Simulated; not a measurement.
# Tm2Sb2, r2SCAN +U: a self-consistent calculation at fixed positions

Program: an electronic-structure code (development build), plane waves with its own PAW datasets. The cell is a known structure type with other elements put in, at an estimated volume. It was generated, and needn't be a real material.

## Input

Lengths are in Å, energies in eV and positions fractional. Keys for the starting density, mixing and convergence are left out.

```yaml
crystal:
  lattice:
    - [6.06231578, 3.03115789, 3.03115789]
    - [3.03115789, 6.06231578, 3.03115789]
    - [3.03115789, 3.03115789, 6.06231578]
  symmetry: { detect: false, time_reversal: true }
  atoms:
    - { symbol: Tm, position: [0.0, 0.0, 0.0], spin: 2.0 }
    - { symbol: Tm, position: [0.5, 0.5, 0.5], spin: -2.0 }
    - { symbol: Sb, position: [0.25, 0.25, 0.25] }
    - { symbol: Sb, position: [0.75, 0.75, 0.75] }
kpoints:
  mp_grid: { grid: [5, 5, 5], shift: [0.5, 0.5, 0.5] }
magnetization:
  spin_polarized: true
scf:
  occupations: { method: fermi_dirac }
hamiltonian:
  pseudopotentials: { kind: paw }
  xc: r2scan
  hubbard:
    projectors: all-electron-ortho-atomic
    sites: [{ species: Tm, l: f, u_eff: 5.04 }]
basis:
  ecutwfc: 500
```

## Result

- Free energy: -38848.0029 eV per cell, -9712.0007 eV per atom (its zero depends on the PAW datasets)
- Energy extrapolated to zero smearing: -38847.9903 eV per cell
- Valence electrons: 76
- k-points at the start of the run: 63
- Spin: collinear
- Total spin moment of the cell: about 0.0 μB

Electrons near each atom are the smooth valence density's integral over a sphere (radii in Å: Tm 1.40, Sb 1.40). The spheres may overlap, only waves up to 11 Å⁻¹ are summed, and the values aren't ionic charges. The spin moments are the program's own, from other spheres that don't overlap.

| Atom | Electrons | Spin moment, μB |
|---|---|---|
| Tm 1 | 20.64 | 2.01 |
| Tm 2 | 20.64 | -2.01 |
| Sb 3 | 13.38 | 0.00 |
| Sb 4 | 13.38 | 0.00 |

Long-wave Fourier components of the smooth valence density, as its integral over the cell times exp(-iG·r), in electrons:

| h k l | d, Å | Re | Im |
|---|---|---|---|
| 0 1 1 | 3.500 | 13.5 | 0.00 |
| 1 0 1 | 3.500 | 13.5 | 0.00 |
| 1 1 0 | 3.500 | 13.5 | 0.00 |
| 2 2 2 | 3.500 | 13.5 | 0.00 |
| 1 1 2 | 3.031 | 49.2 | 0.00 |
| 1 2 1 | 3.031 | 49.2 | 0.00 |
| 2 1 1 | 3.031 | 49.2 | 0.00 |
| 0 1 -1 | 2.143 | 37.0 | 0.00 |
| 1 -1 0 | 2.143 | 37.0 | 0.00 |
| 1 0 -1 | 2.143 | 37.0 | 0.00 |
| 3 3 2 | 2.143 | 37.0 | 0.00 |
| 2 3 3 | 2.143 | 37.0 | 0.00 |
| 3 2 3 | 2.143 | 37.0 | 0.00 |
| 0 2 0 | 1.828 | 10.6 | 0.00 |

This state isn't known to be the ground state. An open f shell has many self-consistent states, and a run often ends in a higher one.
